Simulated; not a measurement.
# Cd2Sb8Se10Br4I4, a composed functional: a self-consistent calculation at fixed positions

Program: an electronic-structure code (development build), plane waves with its own PAW datasets. The cell is a stack of two films. It was generated, and needn't be a real material.

## Input

Lengths are in Å, energies in eV and positions fractional. Keys for the starting density, mixing and convergence are left out.

```yaml
crystal:
  lattice:
    - [4.192301, -0.020359, 0.021989]
    - [1.085733, -10.072946, -0.366515]
    - [0.111083, 0.755375, 20.535697]
  atoms:
    - { symbol: Cd, position: [0.972076, 0.768772, 0.382052] }
    - { symbol: Cd, position: [0.379419, 0.985722, 0.228198] }
    - { symbol: Sb, position: [0.647112, 0.473375, 0.46712] }
    - { symbol: Sb, position: [0.736392, 0.271521, 0.147657] }
    - { symbol: Sb, position: [0.287426, 0.166851, 0.476974] }
    - { symbol: Sb, position: [0.084079, 0.58218, 0.139906] }
    - { symbol: Se, position: [0.15477, 0.418939, 0.040245] }
    - { symbol: Se, position: [0.506687, 0.696139, 0.042294] }
    - { symbol: Se, position: [0.740758, 0.283037, 0.398825] }
    - { symbol: Se, position: [0.658169, 0.463961, 0.218201] }
    - { symbol: Se, position: [0.087044, 0.551109, 0.377501] }
    - { symbol: Se, position: [0.246821, 0.216243, 0.24322] }
    - { symbol: Br, position: [0.895601, 0.981953, 0.347529] }
    - { symbol: Br, position: [0.494034, 0.752691, 0.272157] }
    - { symbol: Br, position: [0.480586, 0.792154, 0.486113] }
    - { symbol: Br, position: [0.901131, 0.953101, 0.126352] }
    - { symbol: Sb, position: [0.475704, 0.701322, 0.832956] }
    - { symbol: Sb, position: [0.935156, 0.971717, 0.615494] }
    - { symbol: Sb, position: [0.459863, 0.217032, 0.937668] }
    - { symbol: Sb, position: [0.965069, 0.472459, 0.720716] }
    - { symbol: Se, position: [0.460058, 0.420428, 0.79436] }
    - { symbol: Se, position: [0.949714, 0.253518, 0.577979] }
    - { symbol: Se, position: [0.471302, 0.926804, 0.971672] }
    - { symbol: Se, position: [0.96664, 0.751354, 0.75541] }
    - { symbol: I, position: [0.468625, 0.103189, 0.695973] }
    - { symbol: I, position: [0.957732, 0.563784, 0.916443] }
    - { symbol: I, position: [0.465691, 0.594163, 0.62856] }
    - { symbol: I, position: [0.943016, 0.071288, 0.847367] }
kpoints:
  mp_grid: { grid: [4, 2, 1], shift: [0.0, 0.5, 0.5] }
magnetization:
  spin_polarized: false
scf:
  occupations: { method: fermi_dirac, width: 0.0698 }
  lower_state_search: "off"
hamiltonian:
  pseudopotentials: { kind: paw }
  xc:
    exchange: { pbe: { weight: 1.0, kappa: 1.26, mu: 0.2145 } }
    correlation: { pbe: { weight: 1.0, beta: 0.0816 } }
basis:
  ecutwfc: 420
```

## Result

- Free energy: -164176.5799 eV per cell, -5863.4493 eV per atom (its zero depends on the PAW datasets)
- Energy extrapolated to zero smearing: -164176.4595 eV per cell
- Valence electrons: 416
- k-points at the start of the run: 4
- Spin: not polarised

Electrons near each atom are the smooth valence density's integral over a sphere (radii in Å: Cd 1.40, Sb 1.40, Se 1.40, Br 1.40, I 1.40). The spheres may overlap, only waves up to 11 Å⁻¹ are summed, and the values aren't ionic charges.

| Atom | Electrons |
|---|---|
| Cd 1 | 19.07 |
| Cd 2 | 18.75 |
| Sb 3 | 13.04 |
| Sb 4 | 12.97 |
| Sb 5 | 12.87 |
| Sb 6 | 12.87 |
| Se 7 | 14.92 |
| Se 8 | 14.65 |
| Se 9 | 15.11 |
| Se 10 | 15.11 |
| Se 11 | 15.17 |
| Se 12 | 15.02 |
| Br 13 | 6.25 |
| Br 14 | 6.14 |
| Br 15 | 6.06 |
| Br 16 | 6.03 |
| Sb 17 | 12.89 |
| Sb 18 | 12.84 |
| Sb 19 | 12.78 |
| Sb 20 | 12.92 |
| Se 21 | 14.99 |
| Se 22 | 14.89 |
| Se 23 | 14.62 |
| Se 24 | 14.95 |
| I 25 | 15.06 |
| I 26 | 15.06 |
| I 27 | 15.09 |
| I 28 | 15.02 |

Long-wave Fourier components of the smooth valence density, as its integral over the cell times exp(-iG·r), in electrons:

| h k l | d, Å | Re | Im |
|---|---|---|---|
| 0 0 1 | 20.493 | 1.49 | -5.03 |
| 0 0 2 | 10.246 | -21.4 | 13.9 |
| 0 1 0 | 10.047 | -35.4 | -9.21 |
| 0 1 -1 | 9.296 | 2.67 | 14.3 |
| 0 1 1 | 8.769 | -15.8 | 14.0 |
| 0 1 -2 | 7.454 | 12.0 | -2.01 |
| 0 1 2 | 6.923 | -26.7 | -5.37 |
| 0 0 3 | 6.831 | -4.35 | -11.8 |
| 0 1 -3 | 5.853 | -20.1 | -19.9 |
| 0 1 3 | 5.465 | 36.9 | 77.4 |
| 0 0 4 | 5.123 | -5.56 | 37.9 |
| 0 2 0 | 5.024 | 11.9 | -25.8 |
| 0 2 -1 | 4.964 | -7.15 | -6.89 |
| 0 2 1 | 4.798 | 41.2 | 14.1 |

This state isn't known to be the ground state.
